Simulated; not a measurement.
# Ba2HO6Fe, PBE +U: a self-consistent calculation at fixed positions

Program: an electronic-structure code (development build), plane waves with its own PAW datasets. The cell is a known structure type with other elements put in, then strained and with its atoms displaced. It was generated, and needn't be a real material.

## Input

Lengths are in Å, energies in eV and positions fractional. Keys for the starting density, mixing and convergence are left out.

```yaml
crystal:
  lattice:
    - [-0.011458, 4.00951, 3.906226]
    - [3.932395, -0.016658, 3.911426]
    - [3.941657, 4.023971, -0.025919]
  atoms:
    - { symbol: Ba, position: [0.253301, 0.253868, 0.246382] }
    - { symbol: Ba, position: [0.765872, 0.737447, 0.755243] }
    - { symbol: H, position: [0.027285, 0.98166, 0.969542] }
    - { symbol: O, position: [0.767122, 0.282116, 0.208853] }
    - { symbol: O, position: [0.242714, 0.783345, 0.219996] }
    - { symbol: O, position: [0.249197, 0.7543, 0.780877] }
    - { symbol: O, position: [0.777999, 0.228976, 0.750178] }
    - { symbol: O, position: [0.235542, 0.260087, 0.71943] }
    - { symbol: O, position: [0.710125, 0.775911, 0.264555] }
    - { symbol: Fe, position: [0.546173, 0.481218, 0.473393], spin: 4.0 }
kpoints:
  mp_grid: { grid: [4, 4, 4], shift: [0.0, 0.0, 0.0] }
magnetization:
  spin_polarized: true
scf:
  occupations: { method: fermi_dirac }
hamiltonian:
  pseudopotentials: { kind: paw }
  xc: pbe
  hubbard:
    projectors: all-electron-ortho-atomic
    sites:
      - { species: Fe, l: d, u_eff: 1.13 }
      - { species: O, l: p, u_eff: 5.88 }
    double_counting: amf
basis:
  ecutwfc: 420
```

## Result

- Free energy: -19799.4012 eV per cell, -1979.9401 eV per atom (its zero depends on the PAW datasets)
- Energy extrapolated to zero smearing: -19799.3967 eV per cell
- Valence electrons: 73
- k-points at the start of the run: 36
- Spin: collinear
- Total spin moment of the cell: about 1.0 μB

Electrons near each atom are the smooth valence density's integral over a sphere (radii in Å: Ba 1.40, H 0.66, O 0.95, Fe 1.40). The spheres may overlap, only waves up to 11 Å⁻¹ are summed, and the values aren't ionic charges. The spin moments are the program's own, from other spheres that don't overlap.

| Atom | Electrons | Spin moment, μB |
|---|---|---|
| Ba 1 | 7.45 | 0.00 |
| Ba 2 | 7.45 | 0.00 |
| H 3 | 0.42 | 0.17 |
| O 4 | 5.53 | -0.10 |
| O 5 | 5.41 | -0.52 |
| O 6 | 5.46 | -0.34 |
| O 7 | 5.46 | -0.37 |
| O 8 | 5.42 | -0.55 |
| O 9 | 5.54 | 0.08 |
| Fe 10 | 16.07 | 2.74 |

Long-wave Fourier components of the smooth valence density, as its integral over the cell times exp(-iG·r), in electrons:

| h k l | d, Å | Re | Im |
|---|---|---|---|
| 0 0 1 | 4.595 | -10.3 | -2.05 |
| 0 1 0 | 4.580 | -11.8 | -1.48 |
| 1 0 0 | 4.572 | -10.7 | 3.48 |
| 1 1 1 | 4.555 | -10.4 | 0.27 |
| 1 0 1 | 4.025 | 12.7 | 0.87 |
| 0 1 1 | 3.943 | 12.3 | 4.35 |
| 1 1 0 | 3.922 | 12.5 | -5.19 |
| 0 1 -1 | 2.820 | 8.76 | 0.91 |
| 1 -1 0 | 2.817 | 7.86 | -2.97 |
| 1 1 2 | 2.816 | 8.63 | 3.05 |
| 2 1 1 | 2.798 | 8.55 | -7.02 |
| 1 0 -1 | 2.788 | 8.05 | -7.00 |
| 1 2 1 | 2.773 | 8.64 | 3.01 |
| 1 0 2 | 2.423 | -10.7 | -1.06 |

This state isn't known to be the ground state.
